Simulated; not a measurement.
# In2Te4Lu2, r2SCAN: a self-consistent calculation at fixed positions

Program: an electronic-structure code (development build), plane waves with its own PAW datasets. The cell is a known structure type with other elements put in, then strained and with its atoms displaced. It was generated, and needn't be a real material.

## Input

Lengths are in Å, energies in eV and positions fractional. Keys for the starting density, mixing and convergence are left out.

```yaml
crystal:
  lattice:
    - [-0.234674, 6.276925, 0.06817]
    - [6.878832, -0.234674, -0.00503]
    - [3.326992, 2.954543, -6.302027]
  atoms:
    - { symbol: In, position: [0.465746, 0.471459, 0.029189] }
    - { symbol: In, position: [0.256893, 0.759502, 0.539221] }
    - { symbol: Te, position: [0.372845, 0.373124, 0.804498] }
    - { symbol: Te, position: [0.625975, 0.121953, 0.232347] }
    - { symbol: Te, position: [0.84557, 0.855523, 0.783772] }
    - { symbol: Te, position: [0.150708, 0.568897, 0.263278] }
    - { symbol: Lu, position: [0.958781, 0.959052, 0.032168] }
    - { symbol: Lu, position: [0.783087, 0.248262, 0.494478] }
kpoints:
  mp_grid: { grid: [3, 3, 3], shift: [0.5, 0.0, 0.0] }
magnetization:
  spin_polarized: false
scf:
  occupations: { method: fermi_dirac }
  lower_state_search: "off"
hamiltonian:
  pseudopotentials: { kind: paw }
  xc: r2scan
basis:
  ecutwfc: 500
```

## Result

- Free energy: -68691.0569 eV per cell, -8586.3821 eV per atom (its zero depends on the PAW datasets)
- Energy extrapolated to zero smearing: -68690.9982 eV per cell
- Valence electrons: 140
- k-points at the start of the run: 14
- Spin: not polarised

Electrons near each atom are the smooth valence density's integral over a sphere (radii in Å: In 1.40, Te 1.40, Lu 1.40). The spheres may overlap, only waves up to 11 Å⁻¹ are summed, and the values aren't ionic charges.

| Atom | Electrons |
|---|---|
| In 1 | 11.91 |
| In 2 | 11.50 |
| Te 3 | 14.38 |
| Te 4 | 14.35 |
| Te 5 | 14.37 |
| Te 6 | 14.44 |
| Lu 7 | 22.94 |
| Lu 8 | 22.95 |

Long-wave Fourier components of the smooth valence density, as its integral over the cell times exp(-iG·r), in electrons:

| h k l | d, Å | Re | Im |
|---|---|---|---|
| 0 0 1 | 6.332 | 7.72 | -5.54 |
| 0 1 1 | 6.036 | 2.45 | 12.1 |
| 0 1 0 | 6.035 | 7.80 | -10.3 |
| 1 0 0 | 5.663 | 11.3 | 14.0 |
| 1 0 1 | 5.568 | 3.94 | -8.97 |
| 1 -1 0 | 4.801 | 2.00 | 12.3 |
| 1 1 1 | 4.471 | 0.04 | 20.6 |
| 1 -1 -1 | 3.857 | 55.9 | -39.9 |
| 1 -1 1 | 3.796 | 66.3 | 31.6 |
| 1 1 0 | 3.679 | 46.1 | 51.5 |
| 1 1 2 | 3.627 | 48.2 | -46.0 |
| 0 1 2 | 3.597 | 17.1 | -16.7 |
| 0 1 -1 | 3.596 | 15.5 | 11.9 |
| 1 0 -1 | 3.536 | 2.44 | -3.92 |

This state isn't known to be the ground state.
